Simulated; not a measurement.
# As2Ag2Se2, BLYP: a self-consistent calculation at fixed positions

Program: an electronic-structure code (development build), plane waves with its own PAW datasets. The cell is a known structure type with other elements put in, at an estimated volume. It was generated, and needn't be a real material.

## Input

Lengths are in Å, energies in eV and positions fractional. Keys for the starting density, mixing and convergence are left out.

```yaml
crystal:
  lattice:
    - [4.420922, 0.0, 0.0]
    - [-2.210461, 3.828635, 0.0]
    - [0.0, 0.0, 8.525584]
  atoms:
    - { symbol: As, position: [0.3333, 0.6667, 0.25] }
    - { symbol: As, position: [0.6666, 0.3333, 0.75] }
    - { symbol: Ag, position: [0.3333, 0.6667, 0.75] }
    - { symbol: Ag, position: [0.6666, 0.3333, 0.25] }
    - { symbol: Se, position: [0.0, 0.0, 0.0] }
    - { symbol: Se, position: [0.0, 0.0, 0.5] }
kpoints:
  mp_grid: { grid: [5, 5, 2], shift: [0.0, 0.0, 0.5] }
magnetization:
  spin_polarized: false
scf:
  occupations: { method: fermi_dirac }
  lower_state_search: "off"
hamiltonian:
  pseudopotentials: { kind: paw }
  xc: blyp
basis:
  ecutwfc: 420
```

## Result

- Free energy: -35902.5839 eV per cell, -5983.7640 eV per atom (its zero depends on the PAW datasets)
- Energy extrapolated to zero smearing: -35902.5172 eV per cell
- Valence electrons: 100
- k-points at the start of the run: 9
- Spin: not polarised

Electrons near each atom are the smooth valence density's integral over a sphere (radii in Å: As 1.40, Ag 1.40, Se 1.40). The spheres may overlap, only waves up to 11 Å⁻¹ are summed, and the values aren't ionic charges.

| Atom | Electrons |
|---|---|
| As 1 | 13.82 |
| As 2 | 13.82 |
| Ag 3 | 18.07 |
| Ag 4 | 18.07 |
| Se 5 | 14.68 |
| Se 6 | 14.68 |

Long-wave Fourier components of the smooth valence density, as its integral over the cell times exp(-iG·r), in electrons:

| h k l | d, Å | Re | Im |
|---|---|---|---|
| 0 0 2 | 4.263 | -28.5 | 0.00 |
| 0 1 0 | 3.829 | -1.16 | 0.00 |
| 1 0 0 | 3.829 | -1.18 | -0.01 |
| 1 -1 0 | 3.829 | -1.18 | -0.01 |
| 0 1 1 | 3.493 | -5.17 | 0.00 |
| 0 1 -1 | 3.493 | 5.17 | 0.00 |
| 1 0 1 | 3.493 | 5.17 | 0.00 |
| 1 0 -1 | 3.493 | -5.17 | 0.00 |
| 1 -1 1 | 3.493 | -5.17 | 0.00 |
| 1 -1 -1 | 3.493 | 5.17 | 0.00 |
| 0 1 2 | 2.848 | 42.7 | 0.00 |
| 0 1 -2 | 2.848 | 42.7 | 0.00 |
| 1 0 2 | 2.848 | 42.7 | 0.01 |
| 1 0 -2 | 2.848 | 42.7 | 0.01 |

This state isn't known to be the ground state.
